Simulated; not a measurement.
# Ta3Ge6, HSE06: a self-consistent calculation at fixed positions

Program: an electronic-structure code (development build), plane waves with its own PAW datasets. The cell is strained, with displaced atoms. It was generated, and needn't be a real material.

## Input

Lengths are in Å, energies in eV and positions fractional. Keys for the starting density, mixing and convergence are left out.

```yaml
crystal:
  lattice:
    - [2.544823, 4.297915, 0.02879]
    - [-2.398652, 4.213523, 0.046611]
    - [-0.027498, 0.06717, 7.54364]
  atoms:
    - { symbol: Ta, position: [0.4076, 0.53182, 0.544007] }
    - { symbol: Ta, position: [0.438233, 0.064127, 0.814553] }
    - { symbol: Ta, position: [0.015131, 0.540828, 0.149912] }
    - { symbol: Ge, position: [0.191032, 0.090552, 0.550342] }
    - { symbol: Ge, position: [0.838879, 0.340017, 0.847947] }
    - { symbol: Ge, position: [0.637368, 0.229329, 0.161648] }
    - { symbol: Ge, position: [0.76319, 0.886185, 0.467273] }
    - { symbol: Ge, position: [0.22529, 0.646573, 0.840153] }
    - { symbol: Ge, position: [0.327487, 0.838635, 0.161749] }
kpoints:
  mp_grid: { grid: [3, 3, 1], shift: [0, 0, 0] }
magnetization:
  spin_polarized: false
scf:
  occupations: { method: fermi_dirac }
hamiltonian:
  pseudopotentials: { kind: paw }
  xc: hse06
basis:
  ecutwfc: 420
```

## Result

The hybrid ran on the mesh above. Its free energy and density were then corrected to a 4×4×3 mesh, by adding the change that a PBE run showed between the two meshes.

- Free energy: -55570.6190 eV per cell, -6174.5132 eV per atom (its zero depends on the PAW datasets)
- Valence electrons: 123
- k-points at the start of the run: 5
- Spin: not polarised

Electrons near each atom are the smooth valence density's integral over a sphere (radii in Å: Ta 1.40, Ge 1.40). The spheres may overlap, only waves up to 11 Å⁻¹ are summed, and the values aren't ionic charges.

| Atom | Electrons |
|---|---|
| Ta 1 | 11.29 |
| Ta 2 | 11.37 |
| Ta 3 | 11.08 |
| Ge 4 | 13.44 |
| Ge 5 | 13.08 |
| Ge 6 | 13.04 |
| Ge 7 | 12.98 |
| Ge 8 | 13.48 |
| Ge 9 | 13.01 |

Long-wave Fourier components of the smooth valence density, as its integral over the cell times exp(-iG·r), in electrons:

| h k l | d, Å | Re | Im |
|---|---|---|---|
| 0 0 1 | 7.543 | 3.32 | 5.32 |
| 1 0 0 | 4.338 | -6.77 | -11.8 |
| 1 1 0 | 4.253 | 8.04 | 1.23 |
| 0 1 0 | 4.210 | 3.46 | -0.30 |
| 0 0 2 | 3.771 | -0.41 | -7.75 |
| 1 0 1 | 3.764 | 10.9 | 2.50 |
| 1 0 -1 | 3.756 | -7.65 | -1.36 |
| 1 1 1 | 3.734 | 13.3 | -1.07 |
| 0 1 1 | 3.701 | -7.44 | -8.60 |
| 1 1 -1 | 3.677 | 0.07 | -2.51 |
| 0 1 -1 | 3.652 | -19.9 | -0.28 |
| 1 0 2 | 2.849 | -6.16 | 8.89 |
| 1 1 2 | 2.847 | -9.18 | -2.05 |
| 1 0 -2 | 2.843 | 13.4 | -4.23 |

This state isn't known to be the ground state.
